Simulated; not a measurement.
# Ge8O16, r2SCAN +U: a self-consistent calculation at fixed positions

Program: an electronic-structure code (development build), plane waves with its own PAW datasets. The cell is a crystal's, with a point defect. It was generated, and needn't be a real material.

## Input

Lengths are in Å, energies in eV and positions fractional. Keys for the starting density, mixing and convergence are left out.

```yaml
crystal:
  lattice:
    - [4.43466919, 4.43466919, 0.0]
    - [-4.43466919, 4.43466919, 0.0]
    - [0.0, 0.0, 5.85376333]
  atoms:
    - { symbol: Ge, position: [0.0, 0.007533801, 0.00960944] }
    - { symbol: Ge, position: [0.0, 0.007533801, 0.49039056] }
    - { symbol: Ge, position: [0.5, 0.5, 0.0] }
    - { symbol: Ge, position: [0.5, 0.5, 0.5] }
    - { symbol: Ge, position: [0.5, 0.0, 0.25] }
    - { symbol: Ge, position: [0.5, 0.0, 0.75] }
    - { symbol: Ge, position: [0.0, 0.5, 0.25] }
    - { symbol: Ge, position: [0.0, 0.488286507, 0.75] }
    - { symbol: O, position: [0.304, 0.0, 0.0] }
    - { symbol: O, position: [0.304, 0.0, 0.5] }
    - { symbol: O, position: [0.804, 0.5, 0.0] }
    - { symbol: O, position: [0.804, 0.5, 0.5] }
    - { symbol: O, position: [0.696, 0.0, 0.0] }
    - { symbol: O, position: [0.696, 0.0, 0.5] }
    - { symbol: O, position: [0.196, 0.5, 0.0] }
    - { symbol: O, position: [0.196, 0.5, 0.5] }
    - { symbol: O, position: [0.5, 0.696, 0.25] }
    - { symbol: O, position: [0.5, 0.696, 0.75] }
    - { symbol: O, position: [0.0, 0.196, 0.25] }
    - { symbol: O, position: [0.0, 0.196, 0.75] }
    - { symbol: O, position: [0.5, 0.304, 0.25] }
    - { symbol: O, position: [0.5, 0.304, 0.75] }
    - { symbol: O, position: [0.0, 0.804, 0.25] }
    - { symbol: O, position: [0.0, 0.804, 0.75], spin: 1.0 }
kpoints:
  mp_grid: { grid: [3, 3, 3], shift: [0.5, 0.5, 0.5] }
magnetization:
  spin_polarized: true
scf:
  occupations: { method: fermi_dirac }
hamiltonian:
  pseudopotentials: { kind: paw }
  xc: r2scan
  hubbard:
    projectors: all-electron-ortho-atomic
    sites: [{ species: O, l: p, u_eff: 6.06 }]
basis:
  ecutwfc: 500
total_charge: 1
```

## Result

- Free energy: -43494.4730 eV per cell, -1812.2697 eV per atom (its zero depends on the PAW datasets)
- Energy extrapolated to zero smearing: -43494.4730 eV per cell
- Valence electrons: 207
- k-points at the start of the run: 8
- Spin: collinear

Electrons near each atom are the smooth valence density's integral over a sphere (radii in Å: Ge 1.40, O 0.95). The spheres may overlap, only waves up to 11 Å⁻¹ are summed, and the values aren't ionic charges. The spin moments are the program's own, from other spheres that don't overlap.

| Atom | Electrons | Spin moment, μB |
|---|---|---|
| Ge 1 | 14.09 | 0.00 |
| Ge 2 | 14.09 | 0.00 |
| Ge 3 | 14.05 | 0.00 |
| Ge 4 | 14.05 | 0.00 |
| Ge 5 | 14.03 | 0.00 |
| Ge 6 | 14.05 | 0.00 |
| Ge 7 | 14.04 | 0.00 |
| Ge 8 | 14.09 | 0.00 |
| O 9 | 5.88 | 0.01 |
| O 10 | 5.88 | 0.01 |
| O 11 | 5.88 | 0.01 |
| O 12 | 5.88 | 0.01 |
| O 13 | 5.88 | 0.01 |
| O 14 | 5.88 | 0.01 |
| O 15 | 5.88 | 0.01 |
| O 16 | 5.88 | 0.01 |
| O 17 | 5.88 | 0.00 |
| O 18 | 5.89 | 0.00 |
| O 19 | 5.94 | 0.00 |
| O 20 | 5.90 | 0.00 |
| O 21 | 5.89 | 0.00 |
| O 22 | 5.89 | 0.00 |
| O 23 | 5.89 | -0.01 |
| O 24 | 5.56 | 0.83 |

Long-wave Fourier components of the smooth valence density, as its integral over the cell times exp(-iG·r), in electrons:

| h k l | d, Å | Re | Im |
|---|---|---|---|
| 0 1 0 | 6.272 | -0.12 | -2.27 |
| 1 0 0 | 6.272 | -0.30 | 0.00 |
| 0 0 1 | 5.854 | 0.00 | -1.72 |
| 1 1 0 | 4.435 | -0.08 | -2.11 |
| 1 -1 0 | 4.435 | -0.08 | 2.11 |
| 0 1 1 | 4.279 | 1.09 | -1.41 |
| 0 1 -1 | 4.279 | -1.09 | 1.41 |
| 1 0 1 | 4.279 | 0.00 | -1.61 |
| 1 0 -1 | 4.279 | 0.00 | 1.61 |
| 1 1 1 | 3.535 | 0.97 | -1.31 |
| 1 1 -1 | 3.535 | -0.97 | 1.31 |
| 1 -1 1 | 3.535 | -0.97 | -1.31 |
| 1 -1 -1 | 3.535 | 0.97 | 1.31 |
| 0 2 0 | 3.136 | 84.7 | -0.64 |

This state isn't known to be the ground state.
